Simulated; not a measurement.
# Cl12Zr4, r2SCAN: a self-consistent calculation at fixed positions

Program: an electronic-structure code (development build), plane waves with its own PAW datasets. The cell is a known structure type with other elements put in, at an estimated volume. It was generated, and needn't be a real material.

## Input

Lengths are in Å, energies in eV and positions fractional. Keys for the starting density, mixing and convergence are left out.

```yaml
crystal:
  lattice:
    - [6.270861, 0.0, 0.0]
    - [0.0, 10.861569, 0.0]
    - [0.0, 0.0, 5.762156]
  atoms:
    - { symbol: Cl, position: [0.5917, 0.5984, 0.25] }
    - { symbol: Cl, position: [0.4083, 0.4016, 0.75] }
    - { symbol: Cl, position: [0.5917, 0.9016, 0.25] }
    - { symbol: Cl, position: [0.4083, 0.0984, 0.75] }
    - { symbol: Cl, position: [0.569, 0.25, 0.25] }
    - { symbol: Cl, position: [0.431, 0.75, 0.75] }
    - { symbol: Cl, position: [0.9446, 0.25, 0.75] }
    - { symbol: Cl, position: [0.0554, 0.75, 0.25] }
    - { symbol: Zr, position: [0.2524, 0.25, 0.0092] }
    - { symbol: Zr, position: [0.7476, 0.75, 0.5092] }
    - { symbol: Zr, position: [0.2524, 0.25, 0.4908] }
    - { symbol: Zr, position: [0.7476, 0.75, 0.9908] }
    - { symbol: Cl, position: [0.092, 0.4054, 0.25] }
    - { symbol: Cl, position: [0.908, 0.5946, 0.75] }
    - { symbol: Cl, position: [0.092, 0.0946, 0.25] }
    - { symbol: Cl, position: [0.908, 0.9054, 0.75] }
kpoints:
  mp_grid: { grid: [3, 2, 3], shift: [0.0, 0.5, 0.5] }
magnetization:
  spin_polarized: false
scf:
  occupations: { method: fermi_dirac }
  lower_state_search: "off"
hamiltonian:
  pseudopotentials: { kind: paw }
  xc: r2scan
basis:
  ecutwfc: 500
```

## Result

- Free energy: -29812.8039 eV per cell, -1863.3002 eV per atom (its zero depends on the PAW datasets)
- Energy extrapolated to zero smearing: -29812.7368 eV per cell
- Valence electrons: 132
- k-points at the start of the run: 4
- Spin: not polarised

Electrons near each atom are the smooth valence density's integral over a sphere (radii in Å: Cl 1.28, Zr 1.40). The spheres may overlap, only waves up to 11 Å⁻¹ are summed, and the values aren't ionic charges.

| Atom | Electrons |
|---|---|
| Cl 1 | 6.37 |
| Cl 2 | 6.37 |
| Cl 3 | 6.37 |
| Cl 4 | 6.37 |
| Cl 5 | 6.36 |
| Cl 6 | 6.36 |
| Cl 7 | 6.36 |
| Cl 8 | 6.36 |
| Zr 9 | 10.45 |
| Zr 10 | 10.45 |
| Zr 11 | 10.45 |
| Zr 12 | 10.45 |
| Cl 13 | 6.37 |
| Cl 14 | 6.37 |
| Cl 15 | 6.37 |
| Cl 16 | 6.37 |

Long-wave Fourier components of the smooth valence density, as the integral over the cell of the density times exp(-iG·r), in electrons:

| h k l | d, Å | Re | Im |
|---|---|---|---|
| 1 0 0 | 6.271 | -0.23 | 0.00 |
| 0 2 0 | 5.431 | -43.9 | 0.00 |
| 1 1 0 | 5.431 | -42.5 | 0.00 |
| 1 -1 0 | 5.431 | 42.5 | 0.00 |
| 0 1 1 | 5.090 | -1.68 | 0.00 |
| 0 1 -1 | 5.090 | 1.68 | 0.00 |
| 1 0 1 | 4.243 | -1.20 | 0.00 |
| 1 0 -1 | 4.243 | 1.20 | 0.00 |
| 1 2 0 | 4.105 | 0.88 | 0.00 |
| 1 -2 0 | 4.105 | 0.88 | 0.00 |
| 1 1 1 | 3.952 | -0.56 | 0.00 |
| 1 1 -1 | 3.952 | 0.56 | 0.00 |
| 1 -1 1 | 3.952 | 0.56 | 0.00 |
| 1 -1 -1 | 3.952 | -0.56 | 0.00 |

This state isn't known to be the ground state.
